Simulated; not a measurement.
# MnNbAs6, PBEsol: a self-consistent calculation at fixed positions

Program: an electronic-structure code (development build), plane waves with its own PAW datasets. The cell is a known structure type with other elements put in, then strained and with its atoms displaced. It was generated, and needn't be a real material.

## Input

Lengths are in Å, energies in eV and positions fractional. Keys for the starting density, mixing and convergence are left out.

```yaml
crystal:
  lattice:
    - [6.420373, -0.009602, 0.0405]
    - [-3.218502, 5.498681, 0.091071]
    - [0.041641, -3.548013, 5.781973]
  atoms:
    - { symbol: Mn, position: [0.493244, 0.973306, 0.472836] }
    - { symbol: Nb, position: [0.987884, 0.980871, 0.989592] }
    - { symbol: As, position: [0.358861, 0.468413, 0.223292] }
    - { symbol: As, position: [0.733867, 0.085107, 0.238231] }
    - { symbol: As, position: [0.145387, 0.897967, 0.257739] }
    - { symbol: As, position: [0.661129, 0.536186, 0.762158] }
    - { symbol: As, position: [0.230395, 0.905759, 0.766988] }
    - { symbol: As, position: [0.873911, 0.079697, 0.743518] }
kpoints:
  mp_grid: { grid: [4, 4, 3], shift: [0.5, 0.5, 0.5] }
magnetization:
  spin_polarized: false
scf:
  occupations: { method: cold, width: 0.0152 }
  lower_state_search: "off"
hamiltonian:
  pseudopotentials: { kind: paw }
  xc: pbesol
basis:
  ecutwfc: 420
```

## Result

- Free energy: -37235.6811 eV per cell, -4654.4601 eV per atom (its zero depends on the PAW datasets)
- Energy extrapolated to zero smearing: -37235.6811 eV per cell
- Valence electrons: 118
- k-points at the start of the run: 24
- Spin: not polarised

Electrons near each atom are the smooth valence density's integral over a sphere (radii in Å: Mn 1.40, Nb 1.40, As 1.40). The spheres may overlap, only waves up to 11 Å⁻¹ are summed, and the values aren't ionic charges.

| Atom | Electrons |
|---|---|
| Mn 1 | 14.57 |
| Nb 2 | 12.33 |
| As 3 | 13.83 |
| As 4 | 13.96 |
| As 5 | 13.88 |
| As 6 | 14.00 |
| As 7 | 14.03 |
| As 8 | 13.99 |

Long-wave Fourier components of the smooth valence density, as its integral over the cell times exp(-iG·r), in electrons:

| h k l | d, Å | Re | Im |
|---|---|---|---|
| 0 0 1 | 5.852 | 1.91 | -1.52 |
| 1 0 0 | 5.326 | -0.56 | 0.20 |
| 1 -1 0 | 5.306 | 6.67 | -1.36 |
| 0 1 -1 | 5.182 | 0.30 | 0.07 |
| 0 1 0 | 4.741 | 40.0 | 5.75 |
| 1 -1 1 | 4.672 | 36.6 | 5.39 |
| 1 0 -1 | 4.618 | 33.8 | -7.67 |
| 1 0 1 | 3.492 | 4.43 | 7.15 |
| 1 -1 -1 | 3.458 | 7.96 | -7.74 |
| 0 1 -2 | 3.364 | 7.35 | -6.69 |
| 2 -1 0 | 3.210 | -10.2 | -1.81 |
| 1 -2 1 | 3.184 | -5.22 | 1.86 |
| 1 1 -1 | 3.175 | -10.9 | 1.03 |
| 0 1 1 | 3.013 | -8.73 | -1.78 |

This state isn't known to be the ground state.
